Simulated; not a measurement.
# Ta3Se6Pb3, a composed functional: a self-consistent calculation at fixed positions

Program: an electronic-structure code (development build), plane waves with its own PAW datasets. The cell is a slab in vacuum. It was generated, and needn't be a real material.

## Input

Lengths are in Å, energies in eV and positions fractional. Keys for the starting density, mixing and convergence are left out.

```yaml
crystal:
  lattice:
    - [3.385741, 0.0, 0.0]
    - [-0.061047, 9.285349, 0.0]
    - [0.0, 0.0, 21.604902]
  atoms:
    - { symbol: Ta, position: [0.325175, 0.506902, 0.096068] }
    - { symbol: Ta, position: [0.794226, 0.498631, 0.22777] }
    - { symbol: Ta, position: [0.317918, 0.487209, 0.367619] }
    - { symbol: Se, position: [0.85793, 0.318255, 0.047243] }
    - { symbol: Se, position: [0.301805, 0.288527, 0.183204] }
    - { symbol: Se, position: [0.758663, 0.316194, 0.325068] }
    - { symbol: Se, position: [0.846817, 0.6968, 0.049373] }
    - { symbol: Se, position: [0.310677, 0.681762, 0.178863] }
    - { symbol: Se, position: [0.79355, 0.668773, 0.322214] }
    - { symbol: Pb, position: [0.821175, 0.982686, 0.038297] }
    - { symbol: Pb, position: [0.33877, 0.983004, 0.178298] }
    - { symbol: Pb, position: [0.724418, 0.989863, 0.326054] }
kpoints:
  mp_grid: { grid: [5, 2, 1], shift: [0.5, 0.5, 0.0] }
magnetization:
  spin_polarized: false
scf:
  occupations: { method: fermi_dirac }
  lower_state_search: "off"
hamiltonian:
  pseudopotentials: { kind: paw }
  xc: { exchange: r2scan, correlation: pbe }
basis:
  ecutwfc: 500
```

## Result

- Free energy: -98453.0934 eV per cell, -8204.4245 eV per atom (its zero depends on the PAW datasets)
- Energy extrapolated to zero smearing: -98453.0021 eV per cell
- Valence electrons: 177
- k-points at the start of the run: 5
- Spin: not polarised

Electrons near each atom are the smooth valence density's integral over a sphere (radii in Å: Ta 1.40, Se 1.40, Pb 1.40). The spheres may overlap, only waves up to 11 Å⁻¹ are summed, and the values aren't ionic charges.

| Atom | Electrons |
|---|---|
| Ta 1 | 11.12 |
| Ta 2 | 11.09 |
| Ta 3 | 11.17 |
| Se 4 | 15.08 |
| Se 5 | 15.10 |
| Se 6 | 15.33 |
| Se 7 | 15.19 |
| Se 8 | 15.38 |
| Se 9 | 15.29 |
| Pb 10 | 11.91 |
| Pb 11 | 11.95 |
| Pb 12 | 11.87 |

Long-wave Fourier components of the smooth valence density, as its integral over the cell times exp(-iG·r), in electrons:

| h k l | d, Å | Re | Im |
|---|---|---|---|
| 0 0 1 | 21.605 | 46.3 | -124 |
| 0 0 2 | 10.803 | -25.9 | -24.8 |
| 0 1 0 | 9.285 | -32.4 | 1.93 |
| 0 1 1 | 8.531 | 0.08 | 29.2 |
| 0 1 -1 | 8.531 | -1.13 | -22.3 |
| 0 0 3 | 7.202 | 30.0 | -21.2 |
| 0 1 2 | 7.042 | 12.5 | 1.99 |
| 0 1 -2 | 7.042 | 5.58 | 1.24 |
| 0 1 3 | 5.691 | -1.04 | 6.33 |
| 0 1 -3 | 5.691 | -4.83 | -7.46 |
| 0 0 4 | 5.401 | -11.3 | -37.8 |
| 0 1 4 | 4.669 | 11.7 | 6.85 |
| 0 1 -4 | 4.669 | 7.61 | -7.20 |
| 0 2 0 | 4.643 | 2.63 | 3.08 |

This state isn't known to be the ground state.
